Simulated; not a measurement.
# LaRu3B2, a composed functional: a self-consistent calculation at fixed positions

Program: an electronic-structure code (development build), plane waves with its own PAW datasets. The cell is a known structure type with other elements put in, at an estimated volume. It was generated, and needn't be a real material.

## Input

Lengths are in Å, energies in eV and positions fractional. Keys for the starting density, mixing and convergence are left out.

```yaml
crystal:
  lattice:
    - [5.5717, 0.0, 0.0]
    - [-2.78585, 4.825235, 0.0]
    - [0.0, 0.0, 3.132134]
  atoms:
    - { symbol: La, position: [0.0, 0.0, 0.0] }
    - { symbol: Ru, position: [0.5, 0.0, 0.5] }
    - { symbol: Ru, position: [0.5, 0.5, 0.5] }
    - { symbol: Ru, position: [0.0, 0.5, 0.5] }
    - { symbol: B, position: [0.3333, 0.6667, 0.0] }
    - { symbol: B, position: [0.6666, 0.3333, 0.0] }
kpoints:
  mp_grid: { grid: [4, 4, 6], shift: [0.0, 0.0, 0.0] }
magnetization:
  spin_polarized: false
scf:
  occupations: { method: gaussian, width: 0.1505 }
  lower_state_search: "off"
hamiltonian:
  pseudopotentials: { kind: paw }
  xc: { exchange: r2scan, correlation: pbe }
basis:
  ecutwfc: 500
```

## Result

- Free energy: -24249.9776 eV per cell, -4041.6629 eV per atom (its zero depends on the PAW datasets)
- Energy extrapolated to zero smearing: -24249.9596 eV per cell
- Valence electrons: 65
- k-points at the start of the run: 28
- Spin: not polarised

Electrons near each atom are the smooth valence density's integral over a sphere (radii in Å: La 1.40, Ru 1.40, B 1.15). The spheres may overlap, only waves up to 11 Å⁻¹ are summed, and the values aren't ionic charges.

| Atom | Electrons |
|---|---|
| La 1 | 8.34 |
| Ru 2 | 15.41 |
| Ru 3 | 15.41 |
| Ru 4 | 15.41 |
| B 5 | 3.00 |
| B 6 | 3.00 |

Long-wave Fourier components of the smooth valence density, as the integral over the cell of the density times exp(-iG·r), in electrons:

| h k l | d, Å | Re | Im |
|---|---|---|---|
| 0 1 0 | 4.825 | -8.09 | 0.00 |
| 1 0 0 | 4.825 | -8.09 | 0.00 |
| 1 -1 0 | 4.825 | -8.09 | 0.00 |
| 0 0 1 | 3.132 | -22.9 | 0.00 |
| 1 1 0 | 2.786 | -3.34 | 0.00 |
| 1 -2 0 | 2.786 | -3.34 | 0.00 |
| 2 -1 0 | 2.786 | -3.34 | 0.00 |
| 0 1 1 | 2.627 | 10.4 | 0.00 |
| 0 1 -1 | 2.627 | 10.4 | 0.00 |
| 1 0 1 | 2.627 | 10.4 | 0.00 |
| 1 0 -1 | 2.627 | 10.4 | 0.00 |
| 1 -1 1 | 2.627 | 10.4 | 0.00 |
| 1 -1 -1 | 2.627 | 10.4 | 0.00 |
| 0 2 0 | 2.413 | 24.3 | 0.00 |

This state isn't known to be the ground state.
